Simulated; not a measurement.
# Se3Sb4I4, PBEsol: a self-consistent calculation at fixed positions

Program: an electronic-structure code (development build), plane waves with its own PAW datasets. The cell is a crystal's, with a point defect. It was generated, and needn't be a real material.

## Input

Lengths are in Å, energies in eV and positions fractional. Keys for the starting density, mixing and convergence are left out.

```yaml
crystal:
  lattice:
    - [8.777102, 0.071351, -0.025674]
    - [0.084882, 10.195826, 0.377886]
    - [-0.01258, 0.155644, 4.045422]
  atoms:
    - { symbol: Se, position: [0.159453, 0.944054, 0.765405] }
    - { symbol: Se, position: [0.330888, 0.429037, 0.259877] }
    - { symbol: Se, position: [0.648956, 0.562078, 0.748105] }
    - { symbol: Sb, position: [0.120802, 0.14027, 0.250273] }
    - { symbol: Sb, position: [0.880311, 0.870537, 0.751599] }
    - { symbol: Sb, position: [0.626121, 0.366692, 0.215777] }
    - { symbol: Sb, position: [0.380436, 0.62748, 0.730021] }
    - { symbol: I, position: [0.509903, 0.830308, 0.287801] }
    - { symbol: I, position: [0.482411, 0.173579, 0.761349] }
    - { symbol: I, position: [0.013976, 0.66907, 0.25467] }
    - { symbol: I, position: [0.982079, 0.325453, 0.75997] }
kpoints:
  mp_grid: { grid: [2, 2, 5], shift: [0.0, 0.0, 0.0] }
magnetization:
  spin_polarized: false
scf:
  occupations: { method: fermi_dirac }
  lower_state_search: "off"
hamiltonian:
  pseudopotentials: { kind: paw }
  xc: pbesol
total_charge: 1
basis:
  ecutwfc: 420
```

## Result

- Free energy: -71642.7201 eV per cell, -6512.9746 eV per atom (its zero depends on the PAW datasets)
- Energy extrapolated to zero smearing: -71642.6704 eV per cell
- Valence electrons: 175
- k-points at the start of the run: 12
- Spin: not polarised

Electrons near each atom are the smooth valence density's integral over a sphere (radii in Å: Se 1.40, Sb 1.40, I 1.40). The spheres may overlap, only waves up to 11 Å⁻¹ are summed, and the values aren't ionic charges.

| Atom | Electrons |
|---|---|
| Se 1 | 14.88 |
| Se 2 | 14.85 |
| Se 3 | 15.03 |
| Sb 4 | 12.78 |
| Sb 5 | 12.79 |
| Sb 6 | 12.88 |
| Sb 7 | 12.96 |
| I 8 | 15.03 |
| I 9 | 15.01 |
| I 10 | 14.98 |
| I 11 | 15.03 |

Long-wave Fourier components of the smooth valence density, as its integral over the cell times exp(-iG·r), in electrons:

| h k l | d, Å | Re | Im |
|---|---|---|---|
| 0 1 0 | 10.173 | -14.2 | 3.07 |
| 1 0 0 | 8.776 | -8.04 | -13.9 |
| 1 1 0 | 6.701 | 13.4 | -9.04 |
| 1 -1 0 | 6.590 | 24.3 | -12.9 |
| 0 2 0 | 5.086 | -6.43 | 9.91 |
| 1 2 0 | 4.433 | -16.5 | -2.83 |
| 2 0 0 | 4.388 | 36.7 | -11.5 |
| 1 -2 0 | 4.369 | 6.10 | -12.2 |
| 2 1 0 | 4.054 | -5.21 | -8.62 |
| 0 0 1 | 4.037 | -0.28 | 13.1 |
| 2 -1 0 | 4.005 | 15.3 | -9.11 |
| 0 1 1 | 3.853 | -2.30 | 5.61 |
| 1 0 -1 | 3.677 | 13.4 | -2.72 |
| 0 1 -1 | 3.659 | 2.93 | -17.2 |

This state isn't known to be the ground state.
